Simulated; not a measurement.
# As, a composed functional: a self-consistent calculation at fixed positions

Program: an electronic-structure code (development build), plane waves with its own PAW datasets. The system is an isolated atom, molecule or cluster in a periodic box.

## Input

Lengths are in Å, energies in eV and positions fractional. Keys for the starting density, mixing and convergence are left out.

```yaml
crystal:
  lattice:
    - [8.256875, 0.0, 0.0]
    - [0.0, 10.296502, 0.0]
    - [0.0, 0.0, 8.864548]
  atoms:
    - { symbol: As, position: [0.370284, 0.472913, 0.796465] }
kpoints:
  mp_grid: { grid: [1, 1, 1], shift: [0.0, 0.0, 0.0] }
magnetization:
  spin_polarized: false
scf:
  occupations: { method: fermi_dirac }
  lower_state_search: "off"
hamiltonian:
  pseudopotentials: { kind: paw }
  xc:
    exchange: { pbe: { weight: 1.0, kappa: 0.914, mu: 0.1886 } }
    correlation: lyp
basis:
  ecutwfc: 420
```

## Result

- Free energy: -4837.9262 eV per cell, -4837.9262 eV per atom (its zero depends on the PAW datasets)
- Energy extrapolated to zero smearing: -4837.7183 eV per cell
- Valence electrons: 15
- k-points at the start of the run: 1
- Spin: not polarised

Electrons near each atom are the smooth valence density's integral over a sphere (radii in Å: As 1.40). The spheres may overlap, only waves up to 11 Å⁻¹ are summed, and the values aren't ionic charges.

| Atom | Electrons |
|---|---|
| As 1 | 13.41 |

Long-wave Fourier components of the smooth valence density, as its integral over the cell times exp(-iG·r), in electrons:

| h k l | d, Å | Re | Im |
|---|---|---|---|
| 0 1 0 | 10.296 | -14.1 | -2.43 |
| 0 0 1 | 8.864 | 4.06 | 13.5 |
| 1 0 0 | 8.257 | -9.60 | -10.2 |
| 0 1 1 | 6.718 | -1.64 | -13.4 |
| 0 1 -1 | 6.718 | -6.03 | 12.1 |
| 1 1 0 | 6.441 | 7.42 | 11.2 |
| 1 -1 0 | 6.441 | 10.7 | 8.07 |
| 1 0 1 | 6.042 | 6.62 | -11.5 |
| 1 0 -1 | 6.042 | -11.8 | 5.92 |
| 1 1 1 | 5.211 | -8.15 | 9.80 |
| 1 1 -1 | 5.211 | 12.2 | -3.69 |
| 1 -1 1 | 5.211 | -4.40 | 12.0 |
| 1 -1 -1 | 5.211 | 10.3 | -7.55 |
| 0 2 0 | 5.148 | 12.0 | 4.24 |

This state isn't known to be the ground state.
